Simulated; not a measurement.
# Si2Fe4, HSE06: a self-consistent calculation at fixed positions

Program: an electronic-structure code (development build), plane waves with its own PAW datasets. The cell is a known structure type with other elements put in, at an estimated volume. It was generated, and needn't be a real material.

## Input

Lengths are in Å, energies in eV and positions fractional. Keys for the starting density, mixing and convergence are left out.

```yaml
crystal:
  lattice:
    - [-2.825588, 2.825588, 2.349956]
    - [2.825588, -2.825588, 2.349956]
    - [2.825588, 2.825588, -2.349956]
  atoms:
    - { symbol: Si, position: [0.25, 0.25, 0.0] }
    - { symbol: Si, position: [0.75, 0.75, 0.0] }
    - { symbol: Fe, position: [0.6661, 0.1661, 0.8322] }
    - { symbol: Fe, position: [0.1661, 0.3339, 0.5] }
    - { symbol: Fe, position: [0.3339, 0.8339, 0.1678] }
    - { symbol: Fe, position: [0.8339, 0.6661, 0.5] }
kpoints:
  mp_grid: { grid: [3, 3, 3], shift: [0, 0, 0] }
magnetization:
  spin_polarized: false
scf:
  occupations: { method: fermi_dirac, width: 0.0204 }
hamiltonian:
  pseudopotentials: { kind: paw }
  xc: hse06
basis:
  ecutwfc: 420
```

## Result

The hybrid ran on the mesh above. Its free energy and density were then corrected to a 5×5×5 mesh, by adding the change that a PBE run showed between the two meshes.

- Free energy: -19181.7903 eV per cell, -3196.9650 eV per atom (its zero depends on the PAW datasets)
- Valence electrons: 72
- k-points at the start of the run: 6
- Spin: not polarised

Electrons near each atom are the smooth valence density's integral over a sphere (radii in Å: Si 1.40, Fe 1.40). The spheres may overlap, only waves up to 11 Å⁻¹ are summed, and the values aren't ionic charges.

| Atom | Electrons |
|---|---|
| Si 1 | 4.13 |
| Si 2 | 4.13 |
| Fe 3 | 15.83 |
| Fe 4 | 15.83 |
| Fe 5 | 15.83 |
| Fe 6 | 15.83 |

Long-wave Fourier components of the smooth valence density, as its integral over the cell times exp(-iG·r), in electrons:

| h k l | d, Å | Re | Im |
|---|---|---|---|
| 1 -1 0 | 3.996 | -9.31 | 0.00 |
| 0 0 1 | 3.996 | -9.31 | 0.00 |
| 1 -1 -1 | 2.826 | -20.2 | 0.00 |
| 1 -1 1 | 2.826 | -20.2 | 0.00 |
| 1 1 -1 | 2.350 | 38.1 | 0.00 |
| 2 -1 -1 | 2.226 | -27.7 | 0.00 |
| 0 1 1 | 2.226 | 27.7 | 0.00 |
| 0 1 -2 | 2.226 | -27.7 | 0.00 |
| 1 0 -2 | 2.226 | 27.7 | 0.00 |
| 1 -2 0 | 2.226 | -27.7 | 0.00 |
| 1 -2 1 | 2.226 | 27.7 | 0.00 |
| 2 -1 0 | 2.226 | 27.7 | 0.00 |
| 1 0 1 | 2.226 | -27.7 | 0.00 |
| 2 0 -1 | 2.026 | -8.59 | 0.00 |

This state isn't known to be the ground state.
